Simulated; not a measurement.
# Os4Ge2, a composed functional: a self-consistent calculation at fixed positions

Program: an electronic-structure code (development build), plane waves with its own PAW datasets. The cell is a known structure type with other elements put in, at an estimated volume. It was generated, and needn't be a real material.

## Input

Lengths are in Å, energies in eV and positions fractional. Keys for the starting density, mixing and convergence are left out.

```yaml
crystal:
  lattice:
    - [3.36663958, 0.0, 0.0]
    - [0.0, 5.1675116, 0.0]
    - [0.0, 0.0, 5.07942034]
  atoms:
    - { symbol: Os, position: [0.0, 0.347, 0.258] }
    - { symbol: Os, position: [0.5, 0.153, 0.758] }
    - { symbol: Os, position: [0.0, 0.653, 0.742] }
    - { symbol: Os, position: [0.5, 0.847, 0.242] }
    - { symbol: Ge, position: [0.0, 0.0, 0.0] }
    - { symbol: Ge, position: [0.5, 0.5, 0.5] }
kpoints:
  mp_grid: { grid: [5, 4, 4], shift: [0.5, 0.5, 0.0] }
magnetization:
  spin_polarized: false
scf:
  occupations: { method: cold, width: 0.0963 }
  lower_state_search: "off"
hamiltonian:
  pseudopotentials: { kind: paw }
  xc: { exchange: { b88: 0.49, rpbe: 0.51 }, correlation: pbe }
basis:
  ecutwfc: 420
```

## Result

- Free energy: -54234.5030 eV per cell, -9039.0838 eV per atom (its zero depends on the PAW datasets)
- Energy extrapolated to zero smearing: -54234.5053 eV per cell
- Valence electrons: 92
- k-points at the start of the run: 18
- Spin: not polarised

Electrons near each atom are the smooth valence density's integral over a sphere (radii in Å: Os 1.40, Ge 1.40). The spheres may overlap, only waves up to 11 Å⁻¹ are summed, and the values aren't ionic charges.

| Atom | Electrons |
|---|---|
| Os 1 | 15.21 |
| Os 2 | 15.21 |
| Os 3 | 15.21 |
| Os 4 | 15.21 |
| Ge 5 | 15.21 |
| Ge 6 | 15.21 |

Long-wave Fourier components of the smooth valence density, as its integral over the cell times exp(-iG·r), in electrons:

| h k l | d, Å | Re | Im |
|---|---|---|---|
| 0 1 1 | 3.622 | 22.6 | 0.00 |
| 0 1 -1 | 3.622 | 22.6 | 0.00 |
| 1 1 0 | 2.821 | -0.71 | 0.00 |
| 1 -1 0 | 2.821 | -0.71 | 0.00 |
| 1 0 1 | 2.806 | 16.9 | 0.00 |
| 1 0 -1 | 2.806 | 16.9 | 0.00 |
| 0 2 0 | 2.584 | 7.24 | 0.00 |
| 0 0 2 | 2.540 | -12.3 | 0.00 |
| 1 1 1 | 2.466 | -23.5 | 0.00 |
| 1 1 -1 | 2.466 | 23.5 | 0.00 |
| 1 -1 1 | 2.466 | 23.5 | 0.00 |
| 1 -1 -1 | 2.466 | -23.5 | 0.00 |
| 0 2 1 | 2.303 | 24.4 | 0.00 |
| 0 2 -1 | 2.303 | -24.4 | 0.00 |

This state isn't known to be the ground state.
